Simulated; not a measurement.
# PdS2Cr, HSE06: a self-consistent calculation at fixed positions

Program: an electronic-structure code (development build), plane waves with its own PAW datasets. The cell is a known structure type with other elements put in, then strained and with its atoms displaced. It was generated, and needn't be a real material.

## Input

Lengths are in Å, energies in eV and positions fractional. Keys for the starting density, mixing and convergence are left out.

```yaml
crystal:
  lattice:
    - [1.706931, 3.056753, 0.056281]
    - [-1.748821, 3.080939, 0.013704]
    - [0.097481, -1.966639, 6.465382]
  atoms:
    - { symbol: Pd, position: [0.092794, 0.99162, 0.993255], spin: 1.0 }
    - { symbol: S, position: [0.203524, 0.055762, 0.416759] }
    - { symbol: S, position: [0.271876, 0.255985, 0.746542] }
    - { symbol: Cr, position: [0.843639, 0.877144, 0.550427], spin: -3.0 }
kpoints:
  mp_grid: { grid: [6, 6, 3], shift: [0, 0, 0] }
magnetization:
  spin_polarized: true
scf:
  occupations: { method: fermi_dirac }
hamiltonian:
  pseudopotentials: { kind: paw }
  xc: hse06
basis:
  ecutwfc: 420
```

## Result

- Free energy: -12156.2781 eV per cell, -3039.0695 eV per atom (its zero depends on the PAW datasets)
- Energy extrapolated to zero smearing: -12156.2604 eV per cell
- Valence electrons: 44
- k-points at the start of the run: 56
- Spin: collinear
- Total spin moment of the cell: about -3.4 μB

Electrons near each atom are the smooth valence density's integral over a sphere (radii in Å: Pd 1.40, S 1.32, Cr 1.40). The spheres may overlap, only waves up to 11 Å⁻¹ are summed, and the values aren't ionic charges. The spin moments are the program's own, from other spheres that don't overlap.

| Atom | Electrons | Spin moment, μB |
|---|---|---|
| Pd 1 | 17.18 | -0.10 |
| S 2 | 5.93 | 0.05 |
| S 3 | 5.70 | 0.04 |
| Cr 4 | 14.20 | -2.65 |

Long-wave Fourier components of the smooth valence density, as its integral over the cell times exp(-iG·r), in electrons:

| h k l | d, Å | Re | Im |
|---|---|---|---|
| 0 0 1 | 6.486 | -0.14 | 7.10 |
| 0 0 2 | 3.243 | 18.9 | -2.35 |
| 1 1 -1 | 3.019 | 16.4 | -9.96 |
| 0 1 0 | 2.988 | 20.7 | 3.74 |
| 1 0 0 | 2.972 | 15.3 | -3.53 |
| 1 1 0 | 2.946 | 5.63 | 1.22 |
| 0 1 -1 | 2.901 | 3.10 | -6.02 |
| 1 0 -1 | 2.833 | 4.89 | -12.6 |
| 1 0 1 | 2.588 | 2.64 | -9.37 |
| 1 1 -2 | 2.567 | 2.29 | -1.50 |
| 0 1 1 | 2.559 | 2.50 | -2.99 |
| 1 1 1 | 2.438 | 6.54 | -12.7 |
| 0 1 -2 | 2.402 | 11.4 | 7.53 |
| 1 0 -2 | 2.334 | 6.13 | 2.35 |

This state isn't known to be the ground state. A hybrid can settle in a wrong state on a partly filled d or f shell, so these values are doubtful.
